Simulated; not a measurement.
# B4Ir2Hf, r2SCAN: a self-consistent calculation at fixed positions

Program: an electronic-structure code (development build), plane waves with its own PAW datasets. The system is an isolated atom, molecule or cluster in a periodic box.

## Input

Lengths are in Å, energies in eV and positions fractional. Keys for the starting density, mixing and convergence are left out.

```yaml
crystal:
  lattice:
    - [16.243189, 0.0, 0.0]
    - [0.0, 13.666472, 0.0]
    - [0.0, 0.0, 15.088898]
  atoms:
    - { symbol: B, position: [0.372303013, 0.492380574, 0.516099556] }
    - { symbol: B, position: [0.39734002, 0.552372377, 0.427006932] }
    - { symbol: B, position: [0.364754723, 0.433526652, 0.607341772] }
    - { symbol: Ir, position: [0.507633322, 0.446668358, 0.576580446] }
    - { symbol: Hf, position: [0.635245277, 0.566473348, 0.53651232] }
    - { symbol: B, position: [0.558514574, 0.437422454, 0.464972581] }
    - { symbol: Ir, position: [0.534065845, 0.563577726, 0.392658228] }
kpoints:
  mp_grid: { grid: [1, 1, 1], shift: [0.0, 0.0, 0.0] }
magnetization:
  spin_polarized: false
scf:
  occupations: { method: gaussian, width: 0.045 }
  lower_state_search: "off"
hamiltonian:
  pseudopotentials: { kind: paw }
  xc: r2scan
basis:
  ecutwfc: 500
```

## Result

- Free energy: -40238.9455 eV per cell, -5748.4208 eV per atom (its zero depends on the PAW datasets)
- Energy extrapolated to zero smearing: -40238.9263 eV per cell
- Valence electrons: 72
- k-points at the start of the run: 1
- Spin: not polarised

Electrons near each atom are the smooth valence density's integral over a sphere (radii in Å: B 1.15, Ir 1.40, Hf 1.40). The spheres may overlap, only waves up to 11 Å⁻¹ are summed, and the values aren't ionic charges.

| Atom | Electrons |
|---|---|
| B 1 | 2.96 |
| B 2 | 2.49 |
| B 3 | 2.51 |
| Ir 4 | 15.97 |
| Hf 5 | 23.76 |
| B 6 | 3.03 |
| Ir 7 | 15.83 |

Long-wave Fourier components of the smooth valence density, as its integral over the cell times exp(-iG·r), in electrons:

| h k l | d, Å | Re | Im |
|---|---|---|---|
| 1 0 0 | 16.243 | -58.9 | 18.2 |
| 0 0 1 | 15.089 | -63.0 | 3.24 |
| 0 1 0 | 13.666 | -64.8 | 9.53 |
| 1 0 1 | 11.055 | 49.8 | -18.4 |
| 1 0 -1 | 11.055 | 52.2 | -16.0 |
| 1 1 0 | 10.457 | 44.6 | -22.4 |
| 1 -1 0 | 10.457 | 61.7 | -9.89 |
| 0 1 1 | 10.129 | 61.9 | -11.6 |
| 0 1 -1 | 10.129 | 51.7 | -5.52 |
| 1 1 1 | 8.595 | -42.3 | 20.3 |
| 1 1 -1 | 8.595 | -34.1 | 21.1 |
| 1 -1 1 | 8.595 | -47.4 | 12.6 |
| 1 -1 -1 | 8.595 | -60.3 | 7.15 |
| 2 0 0 | 8.122 | 29.5 | -25.8 |

This state isn't known to be the ground state.
